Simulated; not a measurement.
# Au2InNd, r2SCAN: a self-consistent calculation at fixed positions

Program: an electronic-structure code (development build), plane waves with its own PAW datasets. The cell is strained, with displaced atoms. It was generated, and needn't be a real material.

## Input

Lengths are in Å, energies in eV and positions fractional. Keys for the starting density, mixing and convergence are left out.

```yaml
crystal:
  lattice:
    - [0.064453, 3.391079, 3.353359]
    - [3.387782, 0.038289, 3.379523]
    - [3.499594, 3.529055, -0.073523]
  atoms:
    - { symbol: Au, position: [0.310002, 0.182479, 0.214729] }
    - { symbol: Au, position: [0.803164, 0.741305, 0.736244] }
    - { symbol: In, position: [0.056295, 0.941976, 0.020412] }
    - { symbol: Nd, position: [0.468935, 0.541596, 0.556629] }
kpoints:
  mp_grid: { grid: [5, 5, 5], shift: [0.0, 0.5, 0.5] }
magnetization:
  spin_polarized: false
scf:
  occupations: { method: fermi_dirac }
  lower_state_search: standard
hamiltonian:
  pseudopotentials: { kind: paw }
  xc: r2scan
basis:
  ecutwfc: 500
```

## Result

- Free energy: -39282.4418 eV per cell, -9820.6105 eV per atom (its zero depends on the PAW datasets)
- Energy extrapolated to zero smearing: -39282.2590 eV per cell
- Valence electrons: 65
- k-points at the start of the run: 63
- Spin: not polarised

Electrons near each atom are the smooth valence density's integral over a sphere (radii in Å: Au 1.40, In 1.40, Nd 1.40). The spheres may overlap, only waves up to 11 Å⁻¹ are summed, and the values aren't ionic charges.

| Atom | Electrons |
|---|---|
| Au 1 | 18.11 |
| Au 2 | 18.09 |
| In 3 | 11.62 |
| Nd 4 | 11.87 |

Long-wave Fourier components of the smooth valence density, as the integral over the cell of the density times exp(-iG·r), in electrons:

| h k l | d, Å | Re | Im |
|---|---|---|---|
| 0 0 1 | 4.071 | 2.88 | 2.25 |
| 1 1 1 | 3.956 | -5.26 | 2.27 |
| 0 1 0 | 3.898 | 5.30 | 6.78 |
| 1 0 0 | 3.859 | -0.36 | -4.64 |
| 1 0 1 | 3.436 | -10.6 | 0.10 |
| 0 1 1 | 3.408 | -8.94 | -12.1 |
| 1 1 0 | 3.402 | -9.52 | 2.56 |
| 1 1 2 | 2.484 | 27.6 | -1.41 |
| 0 1 -1 | 2.453 | 29.0 | 4.99 |
| 1 0 -1 | 2.423 | 26.1 | -8.01 |
| 1 2 1 | 2.392 | 25.5 | 3.20 |
| 2 1 1 | 2.384 | 26.8 | -9.33 |
| 1 -1 0 | 2.360 | 23.0 | -11.8 |
| 1 0 2 | 2.118 | -0.65 | -1.07 |

This state isn't known to be the ground state. Spin polarisation was switched off, and a magnetic state may lie much lower.
